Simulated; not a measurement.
# TeAl2, PBE: a self-consistent calculation at fixed positions

Program: an electronic-structure code (development build), plane waves with its own PAW datasets. The cell is a known structure type with other elements put in, then strained and with its atoms displaced. It was generated, and needn't be a real material.

## Input

Lengths are in Å, energies in eV and positions fractional. Keys for the starting density, mixing and convergence are left out.

```yaml
crystal:
  lattice:
    - [-0.012817, 3.237919, 3.256819]
    - [3.325804, -0.069301, 3.313303]
    - [3.265723, 3.234322, -0.00922]
  atoms:
    - { symbol: Te, position: [0.992632, 0.983577, 0.014131] }
    - { symbol: Al, position: [0.263329, 0.24041, 0.245654] }
    - { symbol: Al, position: [0.755878, 0.746991, 0.753202] }
kpoints:
  mp_grid: { grid: [5, 5, 5], shift: [0.0, 0.5, 0.5] }
magnetization:
  spin_polarized: false
scf:
  occupations: { method: fermi_dirac }
  lower_state_search: "off"
hamiltonian:
  pseudopotentials: { kind: paw }
  xc: pbe
basis:
  ecutwfc: 420
```

## Result

- Free energy: -8053.3680 eV per cell, -2684.4560 eV per atom (its zero depends on the PAW datasets)
- Energy extrapolated to zero smearing: -8053.3486 eV per cell
- Valence electrons: 22
- k-points at the start of the run: 63
- Spin: not polarised

Electrons near each atom are the smooth valence density's integral over a sphere (radii in Å: Te 1.40, Al 1.40). The spheres may overlap, only waves up to 11 Å⁻¹ are summed, and the values aren't ionic charges.

| Atom | Electrons |
|---|---|
| Te 1 | 14.19 |
| Al 2 | 1.95 |
| Al 3 | 1.95 |

Long-wave Fourier components of the smooth valence density, as its integral over the cell times exp(-iG·r), in electrons:

| h k l | d, Å | Re | Im |
|---|---|---|---|
| 0 1 0 | 3.868 | 11.2 | 1.16 |
| 1 0 0 | 3.780 | 11.0 | 0.52 |
| 0 0 1 | 3.775 | 11.1 | -0.98 |
| 1 1 1 | 3.760 | 11.0 | 0.67 |
| 0 1 1 | 3.301 | 8.75 | 0.09 |
| 1 1 0 | 3.289 | 8.61 | 1.53 |
| 1 0 1 | 3.270 | 8.70 | -0.35 |
| 1 -1 0 | 2.349 | 7.37 | -0.42 |
| 1 2 1 | 2.346 | 7.27 | 1.20 |
| 0 1 -1 | 2.342 | 7.22 | 1.40 |
| 1 0 -1 | 2.314 | 7.15 | 0.97 |
| 1 1 2 | 2.298 | 7.14 | -0.20 |
| 2 1 1 | 2.296 | 7.09 | 0.77 |
| 0 2 1 | 2.012 | 5.94 | 0.69 |

This state isn't known to be the ground state.
